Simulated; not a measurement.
# FeCo, PBEsol: a self-consistent calculation at fixed positions

Program: an electronic-structure code (development build), plane waves with its own PAW datasets. The cell is a known structure type with other elements put in, at an estimated volume. It was generated, and needn't be a real material.

## Input

Lengths are in Å, energies in eV and positions fractional. Keys for the starting density, mixing and convergence are left out.

```yaml
crystal:
  lattice:
    - [2.56236433, 0.0, 0.0]
    - [0.0, 2.56236433, 0.0]
    - [0.0, 0.0, 3.62373039]
  atoms:
    - { symbol: Fe, position: [0.0, 0.0, 0.0], spin: 2.43, spin_axis: [0.0, 0.0, 1.0] }
    - { symbol: Co, position: [0.5, 0.5, 0.5], spin: 1.82, spin_axis: [0.96378, 0.0, 0.26669] }
kpoints:
  mp_grid: { grid: [7, 7, 5], shift: [0.0, 0.0, 0.0] }
magnetization:
  noncollinear: true
  spin_orbit: false
scf:
  occupations: { method: fermi_dirac, width: 0.0816 }
hamiltonian:
  pseudopotentials: { kind: paw }
  xc: pbesol
basis:
  ecutwfc: 420
```

## Result

The moments were held by a constraint that the input above leaves out: spin_locking {"lock_directions": true}.

- Free energy: -9541.4624 eV per cell, -4770.7312 eV per atom (its zero depends on the PAW datasets)
- Energy extrapolated to zero smearing: -9541.4222 eV per cell
- Valence electrons: 33
- k-points at the start of the run: 30
- Spin: spinor wavefunctions
- Total spin moment of the cell: about (1.3, 0.0, 2.8) μB

Electrons near each atom are the smooth valence density's integral over a sphere (radii in Å: Fe 1.40, Co 1.39). The spheres may overlap, only waves up to 11 Å⁻¹ are summed, and the values aren't ionic charges. The spin moments are the program's own, under a smooth weight round each atom that overlaps its neighbours', so an atom can show some of a neighbour's spin and they needn't add up to the total.

| Atom | Electrons | Spin moment (x, y, z), μB |
|---|---|---|
| Fe 1 | 15.90 | 0.01, 0.00, 2.34 |
| Co 2 | 16.86 | 1.27, 0.00, 0.38 |

Long-wave Fourier components of the smooth valence density, as its integral over the cell times exp(-iG·r), in electrons:

| h k l | d, Å | Re | Im |
|---|---|---|---|
| 0 0 1 | 3.624 | -1.14 | 0.00 |
| 0 1 0 | 2.562 | -1.19 | 0.00 |
| 1 0 0 | 2.562 | -1.19 | 0.00 |
| 0 1 1 | 2.092 | 18.6 | 0.00 |
| 0 1 -1 | 2.092 | 18.6 | 0.00 |
| 1 0 1 | 2.092 | 18.6 | 0.00 |
| 1 0 -1 | 2.092 | 18.6 | 0.00 |
| 0 0 2 | 1.812 | 16.2 | 0.00 |
| 1 1 0 | 1.812 | 16.2 | 0.00 |
| 1 -1 0 | 1.812 | 16.2 | 0.00 |
| 1 1 1 | 1.621 | -1.15 | 0.00 |
| 1 1 -1 | 1.621 | -1.15 | 0.00 |
| 1 -1 1 | 1.621 | -1.15 | 0.00 |
| 1 -1 -1 | 1.621 | -1.15 | 0.00 |
